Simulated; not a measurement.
# AgNiSe4In2, a composed functional: a self-consistent calculation at fixed positions

Program: an electronic-structure code (development build), plane waves with its own PAW datasets. The cell is a crystal's, with a point defect. It was generated, and needn't be a real material.

## Input

Lengths are in Å, energies in eV and positions fractional. Keys for the starting density, mixing and convergence are left out.

```yaml
crystal:
  lattice:
    - [-0.027387, 6.030468, 0.058723]
    - [5.927859, -0.027387, -0.115602]
    - [3.061143, 2.945202, -5.712818]
  atoms:
    - { symbol: Ag, position: [0.026641, 0.958742, 0.954926] }
    - { symbol: Ni, position: [0.673693, 0.257548, 0.495535] }
    - { symbol: Se, position: [0.359776, 0.337317, 0.796649] }
    - { symbol: Se, position: [0.60114, 0.12409, 0.269379] }
    - { symbol: Se, position: [0.784474, 0.918479, 0.786418] }
    - { symbol: Se, position: [0.141126, 0.620124, 0.215599] }
    - { symbol: In, position: [0.574323, 0.558409, 0.956268] }
    - { symbol: In, position: [0.250479, 0.739096, 0.497413] }
kpoints:
  mp_grid: { grid: [4, 4, 3], shift: [0.5, 0.5, 0.0] }
magnetization:
  spin_polarized: false
scf:
  occupations: { method: fermi_dirac }
  lower_state_search: "off"
hamiltonian:
  pseudopotentials: { kind: paw }
  xc:
    exchange: { pbe: { weight: 1.0, kappa: 1.258, mu: 0.208 } }
    correlation: lda
basis:
  ecutwfc: 420
```

## Result

- Free energy: -46828.3671 eV per cell, -5853.5459 eV per atom (its zero depends on the PAW datasets)
- Energy extrapolated to zero smearing: -46828.2606 eV per cell
- Valence electrons: 127
- k-points at the start of the run: 24
- Spin: not polarised

Electrons near each atom are the smooth valence density's integral over a sphere (radii in Å: Ag 1.40, Ni 1.38, Se 1.40, In 1.40). The spheres may overlap, only waves up to 11 Å⁻¹ are summed, and the values aren't ionic charges.

| Atom | Electrons |
|---|---|
| Ag 1 | 18.34 |
| Ni 2 | 17.47 |
| Se 3 | 15.14 |
| Se 4 | 15.22 |
| Se 5 | 15.78 |
| Se 6 | 15.15 |
| In 7 | 12.06 |
| In 8 | 11.43 |

Long-wave Fourier components of the smooth valence density, as its integral over the cell times exp(-iG·r), in electrons:

| h k l | d, Å | Re | Im |
|---|---|---|---|
| 0 0 1 | 5.680 | 7.81 | 6.34 |
| 1 0 0 | 5.369 | -9.02 | 6.21 |
| 0 1 1 | 5.339 | 6.41 | 21.7 |
| 1 0 1 | 5.284 | 9.83 | -6.25 |
| 0 1 0 | 5.171 | 9.23 | -3.18 |
| 1 -1 0 | 4.244 | -3.68 | -6.61 |
| 1 1 1 | 4.208 | -1.16 | -6.14 |
| 1 -1 -1 | 3.470 | 50.8 | -46.1 |
| 1 1 2 | 3.404 | 38.1 | -32.2 |
| 1 1 0 | 3.359 | 32.1 | 47.3 |
| 1 -1 1 | 3.334 | 38.8 | 50.0 |
| 0 1 2 | 3.248 | 4.31 | 12.5 |
| 1 0 -1 | 3.235 | 17.9 | -5.24 |
| 1 0 2 | 3.179 | -1.89 | -0.62 |

This state isn't known to be the ground state.
